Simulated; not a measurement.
# Rb2O4, r2SCAN: a self-consistent calculation at fixed positions

Program: an electronic-structure code (development build), plane waves with its own PAW datasets. The cell is a slab in vacuum. It was generated, and needn't be a real material.

## Input

Lengths are in Å, energies in eV and positions fractional. Keys for the starting density, mixing and convergence are left out.

```yaml
crystal:
  lattice:
    - [4.282221, 0.0, 0.0]
    - [0.174751, 4.302303, 0.0]
    - [0.0, 0.0, 19.376265]
  atoms:
    - { symbol: Rb, position: [0.242962, 0.278665, 0.093859] }
    - { symbol: Rb, position: [0.777935, 0.711143, 0.288214] }
    - { symbol: O, position: [0.714687, 0.756812, 0.130475] }
    - { symbol: O, position: [0.225598, 0.212042, 0.320432] }
    - { symbol: O, position: [0.788323, 0.715358, 0.058749] }
    - { symbol: O, position: [0.232565, 0.250137, 0.243604] }
kpoints:
  mp_grid: { grid: [4, 4, 1], shift: [0.0, 0.0, 0.0] }
magnetization:
  spin_polarized: false
scf:
  occupations: { method: fermi_dirac, width: 0.0632 }
  lower_state_search: "off"
hamiltonian:
  pseudopotentials: { kind: paw }
  xc: r2scan
basis:
  ecutwfc: 500
```

## Result

- Free energy: -8823.6476 eV per cell, -1470.6079 eV per atom (its zero depends on the PAW datasets)
- Energy extrapolated to zero smearing: -8823.5363 eV per cell
- Valence electrons: 42
- k-points at the start of the run: 10
- Spin: not polarised

Electrons near each atom are the smooth valence density's integral over a sphere (radii in Å: Rb 1.40, O 0.95). The spheres may overlap, only waves up to 11 Å⁻¹ are summed, and the values aren't ionic charges.

| Atom | Electrons |
|---|---|
| Rb 1 | 7.46 |
| Rb 2 | 7.45 |
| O 3 | 5.56 |
| O 4 | 5.48 |
| O 5 | 5.56 |
| O 6 | 5.49 |

Long-wave Fourier components of the smooth valence density, as the integral over the cell of the density times exp(-iG·r), in electrons:

| h k l | d, Å | Re | Im |
|---|---|---|---|
| 0 0 1 | 19.376 | 12.5 | -31.3 |
| 0 0 2 | 9.688 | -9.80 | -9.52 |
| 0 0 3 | 6.459 | 6.32 | -3.28 |
| 0 0 4 | 4.844 | -1.42 | -18.7 |
| 0 1 0 | 4.302 | -2.15 | -0.08 |
| 1 0 0 | 4.279 | 2.74 | -0.29 |
| 0 1 1 | 4.200 | -3.78 | 5.18 |
| 0 1 -1 | 4.200 | -0.10 | 3.03 |
| 1 0 1 | 4.178 | -1.92 | 1.93 |
| 1 0 -1 | 4.178 | 1.98 | 5.95 |
| 0 1 2 | 3.932 | 3.43 | 6.31 |
| 0 1 -2 | 3.932 | -4.95 | 2.84 |
| 1 0 2 | 3.914 | 3.18 | 5.56 |
| 1 0 -2 | 3.914 | -4.84 | 3.43 |

This state isn't known to be the ground state.
